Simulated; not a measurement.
# S2Pr2F2, PBE +U: a self-consistent calculation at fixed positions

Program: an electronic-structure code (development build), plane waves with its own PAW datasets. The cell matches entry 1525876 of the Crystallography Open Database, at 1.037 times its volume per atom.

## Input

Lengths are in Å, energies in eV and positions fractional. Keys for the starting density, mixing and convergence are left out.

```yaml
crystal:
  lattice:
    - [4.00527197, 0.0, 0.0]
    - [0.0, 4.00527197, 0.0]
    - [0.0, 0.0, 7.0072268]
  atoms:
    - { symbol: S, position: [0.25, 0.25, 0.6485] }
    - { symbol: S, position: [0.75, 0.75, 0.3515] }
    - { symbol: Pr, position: [0.25, 0.25, 0.231], spin: 2, spin_axis: [0.0, 0.0, 1.0] }
    - { symbol: Pr, position: [0.75, 0.75, 0.769], spin: -2, spin_axis: [0.0, 0.0, 1.0] }
    - { symbol: F, position: [0.75, 0.25, 0.0] }
    - { symbol: F, position: [0.25, 0.75, 0.0] }
kpoints:
  mp_grid: { grid: [5, 5, 3], shift: [0.0, 0.0, 0.5] }
magnetization:
  noncollinear: true
  spin_orbit: false
scf:
  occupations: { method: fermi_dirac }
hamiltonian:
  pseudopotentials: { kind: paw }
  xc: pbe
  hubbard:
    projectors: all-electron-ortho-atomic
    sites: [{ species: Pr, l: f, u_eff: 4.75 }]
basis:
  ecutwfc: 420
```

## Result

- Free energy: -17301.2117 eV per cell, -2883.5353 eV per atom (its zero depends on the PAW datasets)
- Energy extrapolated to zero smearing: -17301.2117 eV per cell
- Valence electrons: 52
- k-points at the start of the run: 13
- Spin: spinor wavefunctions
- Total spin moment of the cell: about (0.0, 0.0, 0.0) μB

Electrons near each atom are the smooth valence density's integral over a sphere (radii in Å: S 1.32, Pr 1.40, F 0.96). The spheres may overlap, only waves up to 11 Å⁻¹ are summed, and the values aren't ionic charges. The spin moments are the program's own, under a smooth weight round each atom that overlaps its neighbours', so an atom can show some of a neighbour's spin and they needn't add up to the total.

| Atom | Electrons | Spin moment (x, y, z), μB |
|---|---|---|
| S 1 | 5.40 | 0.00, 0.00, 0.01 |
| S 2 | 5.40 | 0.00, 0.00, -0.01 |
| Pr 3 | 10.24 | 0.00, 0.00, 1.86 |
| Pr 4 | 10.24 | 0.00, 0.00, -1.86 |
| F 5 | 6.71 | 0.00, 0.00, 0.00 |
| F 6 | 6.71 | 0.00, 0.00, 0.00 |

Eigenvalues of the Hubbard occupation matrices (spin and orbital together):

- Pr 3 4f: 0.00 0.00 0.01 0.01 0.01 0.01 0.01 0.01 0.01 0.01 0.02 0.02 1.00 1.00
- Pr 4 4f: 0.00 0.00 0.01 0.01 0.01 0.01 0.01 0.01 0.01 0.01 0.02 0.02 1.00 1.00

Long-wave Fourier components of the smooth valence density, as its integral over the cell times exp(-iG·r), in electrons:

| h k l | d, Å | Re | Im |
|---|---|---|---|
| 0 0 1 | 7.007 | 9.67 | 0.00 |
| 0 0 2 | 3.504 | -3.35 | 0.00 |
| 0 1 1 | 3.477 | -7.83 | 0.00 |
| 0 1 -1 | 3.477 | 7.83 | 0.00 |
| 1 0 1 | 3.477 | -7.83 | 0.00 |
| 1 0 -1 | 3.477 | 7.83 | 0.00 |
| 1 1 0 | 2.832 | -4.46 | 0.00 |
| 1 -1 0 | 2.832 | 4.46 | 0.00 |
| 0 1 2 | 2.637 | -6.09 | 0.00 |
| 0 1 -2 | 2.637 | 6.09 | 0.00 |
| 1 0 2 | 2.637 | -6.09 | 0.00 |
| 1 0 -2 | 2.637 | 6.09 | 0.00 |
| 1 1 1 | 2.626 | 11.5 | 0.00 |
| 1 1 -1 | 2.626 | 11.5 | 0.00 |

This state isn't known to be the ground state. An open f shell has many self-consistent states, and a run often ends in a higher one.
